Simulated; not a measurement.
# F8BaSrMn4, r2SCAN: a self-consistent calculation at fixed positions

Program: an electronic-structure code (development build), plane waves with its own PAW datasets. The cell is a known structure type with other elements put in, at an estimated volume. It was generated, and needn't be a real material.

## Input

Lengths are in Å, energies in eV and positions fractional. Keys for the starting density, mixing and convergence are left out.

```yaml
crystal:
  lattice:
    - [5.65122433, 0.0, 0.0]
    - [-2.82561167, 4.89410458, 0.0]
    - [0.0, 0.0, 8.42363688]
  atoms:
    - { symbol: F, position: [0.3333, 0.6667, 0.0] }
    - { symbol: F, position: [0.6667, 0.3333, 0.0] }
    - { symbol: Ba, position: [0.0, 0.0, 0.0] }
    - { symbol: F, position: [0.346, 0.0, 0.297] }
    - { symbol: F, position: [0.0, 0.346, 0.297] }
    - { symbol: F, position: [0.654, 0.654, 0.297] }
    - { symbol: F, position: [0.0, 0.654, 0.703] }
    - { symbol: F, position: [0.654, 0.0, 0.703] }
    - { symbol: F, position: [0.346, 0.346, 0.703] }
    - { symbol: Sr, position: [0.0, 0.0, 0.5] }
    - { symbol: Mn, position: [0.3333, 0.6667, 0.224] }
    - { symbol: Mn, position: [0.3333, 0.6667, 0.776] }
    - { symbol: Mn, position: [0.6667, 0.3333, 0.776] }
    - { symbol: Mn, position: [0.6667, 0.3333, 0.224] }
kpoints:
  mp_grid: { grid: [4, 4, 2], shift: [0.0, 0.0, 0.0] }
magnetization:
  spin_polarized: false
scf:
  occupations: { method: fermi_dirac }
  lower_state_search: "off"
hamiltonian:
  pseudopotentials: { kind: paw }
  xc: r2scan
basis:
  ecutwfc: 500
```

## Result

- Free energy: -31608.6159 eV per cell, -2257.7583 eV per atom (its zero depends on the PAW datasets)
- Energy extrapolated to zero smearing: -31608.3333 eV per cell
- Valence electrons: 136
- k-points at the start of the run: 14
- Spin: not polarised

Electrons near each atom are the smooth valence density's integral over a sphere (radii in Å: F 0.96, Ba 1.40, Sr 1.40, Mn 1.40). The spheres may overlap, only waves up to 11 Å⁻¹ are summed, and the values aren't ionic charges.

| Atom | Electrons |
|---|---|
| F 1 | 6.79 |
| F 2 | 6.79 |
| Ba 3 | 7.32 |
| F 4 | 6.77 |
| F 5 | 6.77 |
| F 6 | 6.77 |
| F 7 | 6.77 |
| F 8 | 6.77 |
| F 9 | 6.77 |
| Sr 10 | 7.92 |
| Mn 11 | 14.93 |
| Mn 12 | 14.93 |
| Mn 13 | 14.93 |
| Mn 14 | 14.93 |

Long-wave Fourier components of the smooth valence density, as its integral over the cell times exp(-iG·r), in electrons:

| h k l | d, Å | Re | Im |
|---|---|---|---|
| 0 0 1 | 8.424 | 10.7 | 0.00 |
| 0 1 0 | 4.894 | -20.5 | 0.00 |
| 1 0 0 | 4.894 | -20.5 | 0.00 |
| 1 -1 0 | 4.894 | -20.6 | 0.00 |
| 0 1 1 | 4.232 | -10.6 | 0.00 |
| 0 1 -1 | 4.232 | -10.6 | 0.00 |
| 1 0 1 | 4.232 | -10.6 | 0.00 |
| 1 0 -1 | 4.232 | -10.6 | 0.00 |
| 1 -1 1 | 4.232 | -10.6 | 0.00 |
| 1 -1 -1 | 4.232 | -10.6 | 0.00 |
| 0 0 2 | 4.212 | -53.1 | 0.00 |
| 0 1 2 | 3.192 | 24.8 | 0.00 |
| 0 1 -2 | 3.192 | 24.8 | 0.00 |
| 1 0 2 | 3.192 | 24.8 | 0.00 |

This state isn't known to be the ground state.
